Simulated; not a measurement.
# Sc2Te6Fe2, r2SCAN: a self-consistent calculation at fixed positions

Program: an electronic-structure code (development build), plane waves with its own PAW datasets. The cell is a known structure type with other elements put in, at an estimated volume. It was generated, and needn't be a real material.

## Input

Lengths are in Å, energies in eV and positions fractional. Keys for the starting density, mixing and convergence are left out.

```yaml
crystal:
  lattice:
    - [7.576086, 0.0, 0.0]
    - [0.0, 3.707751, 0.0]
    - [-3.345578, 0.0, 9.62884]
  atoms:
    - { symbol: Sc, position: [0.3339, 0.3443, 0.30055] }
    - { symbol: Sc, position: [0.6661, 0.8443, 0.69945] }
    - { symbol: Te, position: [0.9392, 0.362, 0.1864] }
    - { symbol: Te, position: [0.0608, 0.862, 0.8136] }
    - { symbol: Te, position: [0.4835, 0.863, 0.1588] }
    - { symbol: Te, position: [0.5165, 0.363, 0.8412] }
    - { symbol: Te, position: [0.7177, 0.367, 0.497] }
    - { symbol: Te, position: [0.2823, 0.867, 0.503] }
    - { symbol: Fe, position: [0.1151, 0.863, 0.0891] }
    - { symbol: Fe, position: [0.8849, 0.363, 0.9109] }
kpoints:
  mp_grid: { grid: [3, 5, 2], shift: [0.5, 0.5, 0.5] }
magnetization:
  spin_polarized: false
scf:
  occupations: { method: fermi_dirac }
  lower_state_search: "off"
hamiltonian:
  pseudopotentials: { kind: paw }
  xc: r2scan
basis:
  ecutwfc: 500
```

## Result

- Free energy: -55224.6560 eV per cell, -5522.4656 eV per atom (its zero depends on the PAW datasets)
- Energy extrapolated to zero smearing: -55224.4737 eV per cell
- Valence electrons: 150
- k-points at the start of the run: 9
- Spin: not polarised

Electrons near each atom are the smooth valence density's integral over a sphere (radii in Å: Sc 1.40, Te 1.40, Fe 1.40). The spheres may overlap, only waves up to 11 Å⁻¹ are summed, and the values aren't ionic charges.

| Atom | Electrons |
|---|---|
| Sc 1 | 9.64 |
| Sc 2 | 9.64 |
| Te 3 | 14.11 |
| Te 4 | 14.11 |
| Te 5 | 14.14 |
| Te 6 | 14.14 |
| Te 7 | 14.13 |
| Te 8 | 14.13 |
| Fe 9 | 15.55 |
| Fe 10 | 15.55 |

Long-wave Fourier components of the smooth valence density, as its integral over the cell times exp(-iG·r), in electrons:

| h k l | d, Å | Re | Im |
|---|---|---|---|
| 0 0 1 | 9.629 | 17.5 | 0.00 |
| 1 0 0 | 7.156 | 4.85 | 0.00 |
| 1 0 -1 | 6.936 | 41.0 | 0.00 |
| 1 0 1 | 5.010 | 3.97 | 0.00 |
| 0 0 2 | 4.814 | -4.19 | 0.00 |
| 1 0 -2 | 4.788 | 9.34 | 0.00 |
| 2 0 -1 | 3.784 | 26.9 | 0.00 |
| 2 0 0 | 3.578 | 12.8 | 0.00 |
| 1 0 2 | 3.498 | -0.08 | 0.00 |
| 2 0 -2 | 3.468 | -16.9 | 0.00 |
| 0 1 1 | 3.460 | -2.80 | 0.15 |
| 0 1 -1 | 3.460 | 2.80 | -0.15 |
| 1 0 -3 | 3.371 | 9.90 | 0.00 |
| 1 1 0 | 3.292 | 24.5 | -23.5 |

This state isn't known to be the ground state.
